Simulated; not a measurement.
# NiSc, a composed functional: a self-consistent calculation at fixed positions

Program: an electronic-structure code (development build), plane waves with its own PAW datasets. The cell matches entry 1523178 of the Crystallography Open Database, at 1.025 times its volume per atom.

## Input

Lengths are in Å, energies in eV and positions fractional. Keys for the starting density, mixing and convergence are left out.

```yaml
crystal:
  lattice:
    - [3.19682, 0.0, 0.0]
    - [0.0, 3.19682, 0.0]
    - [0.0, 0.0, 3.19682]
  atoms:
    - { symbol: Ni, position: [0.0, 0.0, 0.0], spin: 2.0 }
    - { symbol: Sc, position: [0.5, 0.5, 0.5] }
kpoints:
  mp_grid: { grid: [6, 6, 6], shift: [0, 0, 0] }
magnetization:
  spin_polarized: true
scf:
  occupations: { method: methfessel_paxton, width: 0.1315 }
hamiltonian:
  pseudopotentials: { kind: paw }
  xc: { preset: r2scan0, exx: 0.181 }
basis:
  ecutwfc: 500
```

## Result

- Free energy: -7984.0911 eV per cell, -3992.0456 eV per atom (its zero depends on the PAW datasets)
- Energy extrapolated to zero smearing: -7984.0910 eV per cell
- Valence electrons: 29
- k-points at the start of the run: 20
- Spin: collinear
- Total spin moment of the cell: about 1.0 μB

Electrons near each atom are the smooth valence density's integral over a sphere (radii in Å: Ni 1.38, Sc 1.40). The spheres may overlap, only waves up to 11 Å⁻¹ are summed, and the values aren't ionic charges. The spin moments are the program's own, from other spheres that don't overlap.

| Atom | Electrons | Spin moment, μB |
|---|---|---|
| Ni 1 | 17.54 | 1.21 |
| Sc 2 | 9.56 | -0.03 |

Long-wave Fourier components of the smooth valence density, as its integral over the cell times exp(-iG·r), in electrons:

| h k l | d, Å | Re | Im |
|---|---|---|---|
| 0 0 1 | 3.197 | 7.41 | 0.00 |
| 0 1 0 | 3.197 | 7.41 | 0.00 |
| 1 0 0 | 3.197 | 7.41 | 0.00 |
| 0 1 1 | 2.260 | 16.1 | 0.00 |
| 0 1 -1 | 2.260 | 16.1 | 0.00 |
| 1 0 1 | 2.260 | 16.1 | 0.00 |
| 1 0 -1 | 2.260 | 16.1 | 0.00 |
| 1 1 0 | 2.260 | 16.1 | 0.00 |
| 1 -1 0 | 2.260 | 16.1 | 0.00 |
| 1 1 1 | 1.846 | 6.04 | 0.00 |
| 1 1 -1 | 1.846 | 6.04 | 0.00 |
| 1 -1 1 | 1.846 | 6.04 | 0.00 |
| 1 -1 -1 | 1.846 | 6.04 | 0.00 |
| 0 0 2 | 1.598 | 11.2 | 0.00 |

This state isn't known to be the ground state.
